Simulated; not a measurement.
# CuSe, PBEsol +U: a self-consistent calculation at fixed positions

Program: an electronic-structure code (development build), plane waves with its own PAW datasets. The cell is a known structure type with other elements put in, at an estimated volume. It was generated, and needn't be a real material.

## Input

Lengths are in Å, energies in eV and positions fractional. Keys for the starting density, mixing and convergence are left out.

```yaml
crystal:
  lattice:
    - [0.0, 2.82810009, 2.82810009]
    - [2.82810009, 0.0, 2.82810009]
    - [2.82810009, 2.82810009, 0.0]
  atoms:
    - { symbol: Cu, position: [0.0, 0.0, 0.0], spin: 1.0 }
    - { symbol: Se, position: [0.25, 0.25, 0.25] }
kpoints:
  mp_grid: { grid: [6, 6, 6], shift: [0.0, 0.0, 0.0] }
magnetization:
  spin_polarized: true
scf:
  occupations: { method: fermi_dirac }
hamiltonian:
  pseudopotentials: { kind: paw }
  xc: pbesol
  hubbard:
    projectors: all-electron-ortho-atomic
    sites: [{ species: Cu, l: d, u_eff: 3.22 }]
basis:
  ecutwfc: 420
```

## Result

- Free energy: -12012.5610 eV per cell, -6006.2805 eV per atom (its zero depends on the PAW datasets)
- Energy extrapolated to zero smearing: -12012.5315 eV per cell
- Valence electrons: 35
- k-points at the start of the run: 16
- Spin: collinear, with every site's spin moment under 0.01 μB

Electrons near each atom are the smooth valence density's integral over a sphere (radii in Å: Cu 1.40, Se 1.40). The spheres may overlap, only waves up to 11 Å⁻¹ are summed, and the values aren't ionic charges.

| Atom | Electrons |
|---|---|
| Cu 1 | 18.43 |
| Se 2 | 14.91 |

Eigenvalues of the Hubbard occupation matrices (spin up; spin down):

- Cu 1 3d: 0.96 0.96 0.96 0.99 0.99; 0.96 0.96 0.96 0.99 0.99

Long-wave Fourier components of the smooth valence density, as the integral over the cell of the density times exp(-iG·r), in electrons:

| h k l | d, Å | Re | Im |
|---|---|---|---|
| 1 1 1 | 3.266 | 15.1 | 11.4 |
| 0 0 1 | 3.266 | 15.1 | -11.4 |
| 0 1 0 | 3.266 | 15.1 | -11.4 |
| 1 0 0 | 3.266 | 15.1 | -11.4 |
| 0 1 1 | 2.828 | 3.74 | 0.00 |
| 1 0 1 | 2.828 | 3.74 | 0.00 |
| 1 1 0 | 2.828 | 3.74 | 0.00 |
| 0 1 -1 | 2.000 | 19.2 | 0.00 |
| 1 0 -1 | 2.000 | 19.2 | 0.00 |
| 1 1 2 | 2.000 | 19.2 | 0.00 |
| 1 2 1 | 2.000 | 19.2 | 0.00 |
| 1 -1 0 | 2.000 | 19.2 | 0.00 |
| 2 1 1 | 2.000 | 19.2 | 0.00 |
| 2 2 1 | 1.705 | 9.88 | -6.55 |

This state isn't known to be the ground state.
